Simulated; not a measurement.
# CdAu3, r2SCAN: a self-consistent calculation at fixed positions

Program: an electronic-structure code (development build), plane waves with its own PAW datasets. The cell is a known structure type with other elements put in, then strained and with its atoms displaced. It was generated, and needn't be a real material.

## Input

Lengths are in Å, energies in eV and positions fractional. Keys for the starting density, mixing and convergence are left out.

```yaml
crystal:
  lattice:
    - [4.233384, 0.000317, -0.001332]
    - [0.000317, 4.233534, -0.000224]
    - [-0.001332, -0.000224, 4.233304]
  atoms:
    - { symbol: Cd, position: [0.948916, 0.957102, 0.017842] }
    - { symbol: Au, position: [0.987883, 0.45579, 0.443938] }
    - { symbol: Au, position: [0.46136, 0.939587, 0.524622] }
    - { symbol: Au, position: [0.470994, 0.52798, 0.996209] }
kpoints:
  mp_grid: { grid: [4, 4, 4], shift: [0.0, 0.0, 0.0] }
magnetization:
  spin_polarized: false
scf:
  occupations: { method: fermi_dirac }
  lower_state_search: "off"
hamiltonian:
  pseudopotentials: { kind: paw }
  xc: r2scan
basis:
  ecutwfc: 500
```

## Result

- Free energy: -47758.9875 eV per cell, -11939.7469 eV per atom (its zero depends on the PAW datasets)
- Energy extrapolated to zero smearing: -47758.9764 eV per cell
- Valence electrons: 77
- k-points at the start of the run: 36
- Spin: not polarised

Electrons near each atom are the smooth valence density's integral over a sphere (radii in Å: Cd 1.40, Au 1.40). The spheres may overlap, only waves up to 11 Å⁻¹ are summed, and the values aren't ionic charges.

| Atom | Electrons |
|---|---|
| Cd 1 | 18.77 |
| Au 2 | 17.84 |
| Au 3 | 17.86 |
| Au 4 | 17.89 |

Long-wave Fourier components of the smooth valence density, as the integral over the cell of the density times exp(-iG·r), in electrons:

| h k l | d, Å | Re | Im |
|---|---|---|---|
| 0 1 0 | 4.234 | 0.48 | 8.28 |
| 1 0 0 | 4.233 | 1.13 | -0.02 |
| 0 0 1 | 4.233 | 2.30 | -4.27 |
| 1 0 -1 | 2.994 | 0.15 | 11.6 |
| 1 1 0 | 2.994 | 2.36 | -3.38 |
| 0 1 -1 | 2.994 | 2.59 | 0.49 |
| 0 1 1 | 2.993 | -0.29 | 8.24 |
| 1 -1 0 | 2.993 | 1.29 | 8.77 |
| 1 0 1 | 2.993 | 2.69 | -3.49 |
| 1 1 -1 | 2.445 | 34.4 | 13.9 |
| 1 -1 -1 | 2.445 | 37.7 | 0.16 |
| 1 1 1 | 2.444 | 35.2 | 15.9 |
| 1 -1 1 | 2.444 | 38.6 | 1.54 |
| 0 2 0 | 2.117 | 28.0 | 11.8 |

This state isn't known to be the ground state.
